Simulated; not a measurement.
# Eu2N4As4, LDA +U: a self-consistent calculation at fixed positions

Program: an electronic-structure code (development build), plane waves with its own PAW datasets. The cell is a known structure type with other elements put in, at an estimated volume. It was generated, and needn't be a real material.

## Input

Lengths are in Å, energies in eV and positions fractional. Keys for the starting density, mixing and convergence are left out.

```yaml
crystal:
  lattice:
    - [-2.74794511, 2.71799473, 0.0]
    - [0.0, 5.43598946, 12.11484151]
    - [2.74794511, 2.71799473, 0.0]
  atoms:
    - { symbol: Eu, position: [0.0, 0.0, 0.0] }
    - { symbol: Eu, position: [0.0, 0.5, 0.0] }
    - { symbol: "N", position: [0.75, 0.25, 0.25] }
    - { symbol: "N", position: [0.75, 0.75, 0.25] }
    - { symbol: "N", position: [0.25, 0.25, 0.75] }
    - { symbol: "N", position: [0.25, 0.75, 0.75] }
    - { symbol: As, position: [0.6388, 0.3612, 0.6388] }
    - { symbol: As, position: [0.6388, 0.8612, 0.6388] }
    - { symbol: As, position: [0.3612, 0.1388, 0.3612] }
    - { symbol: As, position: [0.3612, 0.6388, 0.3612] }
kpoints:
  mp_grid: { grid: [5, 2, 5], shift: [0.5, 0.0, 0.5] }
magnetization:
  spin_polarized: true
scf:
  occupations: { method: fermi_dirac }
hamiltonian:
  pseudopotentials: { kind: paw }
  xc: lda
  hubbard:
    projectors: all-electron-ortho-atomic
    sites: [{ species: Eu, l: f, u_eff: 2.66 }]
basis:
  ecutwfc: 420
```

## Result

- Free energy: -37712.2740 eV per cell, -3771.2274 eV per atom (its zero depends on the PAW datasets)
- Energy extrapolated to zero smearing: -37712.1634 eV per cell
- Valence electrons: 114
- k-points at the start of the run: 18
- Spin: collinear
- Total spin moment of the cell: about 14.9 μB

Electrons near each atom are the smooth valence density's integral over a sphere (radii in Å: Eu 1.40, N 1.02, As 1.40). The spheres may overlap, only waves up to 11 Å⁻¹ are summed, and the values aren't ionic charges. The spin moments are the program's own, from other spheres that don't overlap.

| Atom | Electrons | Spin moment, μB |
|---|---|---|
| Eu 1 | 14.85 | 6.89 |
| Eu 2 | 14.85 | 6.89 |
| N 3 | 4.42 | 0.18 |
| N 4 | 4.42 | 0.18 |
| N 5 | 4.42 | 0.18 |
| N 6 | 4.42 | 0.18 |
| As 7 | 13.83 | -0.01 |
| As 8 | 13.83 | -0.01 |
| As 9 | 13.83 | -0.01 |
| As 10 | 13.83 | -0.01 |

Long-wave Fourier components of the smooth valence density, as its integral over the cell times exp(-iG·r), in electrons:

| h k l | d, Å | Re | Im |
|---|---|---|---|
| 0 2 0 | 6.057 | 1.33 | 0.00 |
| 0 0 1 | 3.682 | -6.25 | 0.00 |
| 0 2 1 | 3.682 | -6.25 | 0.00 |
| 1 0 0 | 3.682 | -6.25 | 0.00 |
| 1 2 0 | 3.682 | -6.25 | 0.00 |
| 0 4 0 | 3.029 | -4.68 | 0.00 |
| 0 2 -1 | 2.792 | 51.1 | 0.00 |
| 0 4 1 | 2.792 | 51.1 | 0.00 |
| 1 4 0 | 2.792 | 51.1 | 0.00 |
| 1 -2 0 | 2.792 | 51.1 | 0.00 |
| 1 0 -1 | 2.748 | 43.2 | 0.00 |
| 1 2 1 | 2.718 | 42.8 | 0.00 |
| 1 2 -1 | 2.502 | 21.4 | 0.00 |
| 1 -2 -1 | 2.502 | 21.4 | 0.00 |

This state isn't known to be the ground state.
